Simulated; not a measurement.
# LaO, PBE: a self-consistent calculation at fixed positions

Program: an electronic-structure code (development build), plane waves with its own PAW datasets. The cell is a known structure type with other elements put in, then strained and with its atoms displaced. It was generated, and needn't be a real material.

## Input

Lengths are in Å, energies in eV and positions fractional. Keys for the starting density, mixing and convergence are left out.

```yaml
crystal:
  lattice:
    - [-0.054854, 2.74708, 2.777855]
    - [2.748646, -0.028804, 2.751805]
    - [2.737675, 2.71006, -0.017833]
  atoms:
    - { symbol: La, position: [0.967476, 0.987177, 0.00091] }
    - { symbol: O, position: [0.577456, 0.541339, 0.322589] }
kpoints:
  mp_grid: { grid: [6, 6, 6], shift: [0.0, 0.0, 0.5] }
magnetization:
  spin_polarized: false
scf:
  occupations: { method: cold, width: 0.214 }
  lower_state_search: "off"
hamiltonian:
  pseudopotentials: { kind: paw }
  xc: pbe
basis:
  ecutwfc: 420
```

## Result

- Free energy: -6819.9133 eV per cell, -3409.9567 eV per atom (its zero depends on the PAW datasets)
- Energy extrapolated to zero smearing: -6819.9075 eV per cell
- Valence electrons: 17
- k-points at the start of the run: 108
- Spin: not polarised

Electrons near each atom are the smooth valence density's integral over a sphere (radii in Å: La 1.40, O 0.95). The spheres may overlap, only waves up to 11 Å⁻¹ are summed, and the values aren't ionic charges.

| Atom | Electrons |
|---|---|
| La 1 | 8.27 |
| O 2 | 5.58 |

Long-wave Fourier components of the smooth valence density, as its integral over the cell times exp(-iG·r), in electrons:

| h k l | d, Å | Re | Im |
|---|---|---|---|
| 1 0 0 | 3.235 | 0.29 | 3.17 |
| 0 1 0 | 3.195 | -0.08 | 1.59 |
| 0 0 1 | 3.177 | 2.37 | -4.23 |
| 1 1 1 | 3.151 | -0.15 | -0.49 |
| 1 1 0 | 2.773 | 6.51 | -1.94 |
| 0 1 1 | 2.770 | 6.28 | 3.50 |
| 1 0 1 | 2.742 | 6.78 | 3.18 |
| 1 0 -1 | 1.976 | 1.24 | -2.67 |
| 1 -1 0 | 1.972 | 4.21 | -0.50 |
| 2 1 1 | 1.953 | 4.01 | 0.25 |
| 0 1 -1 | 1.947 | 1.83 | -2.72 |
| 1 2 1 | 1.944 | 4.02 | 0.74 |
| 1 1 2 | 1.926 | 1.43 | 3.16 |
| 1 -1 -1 | 1.688 | 0.07 | 2.22 |

This state isn't known to be the ground state.
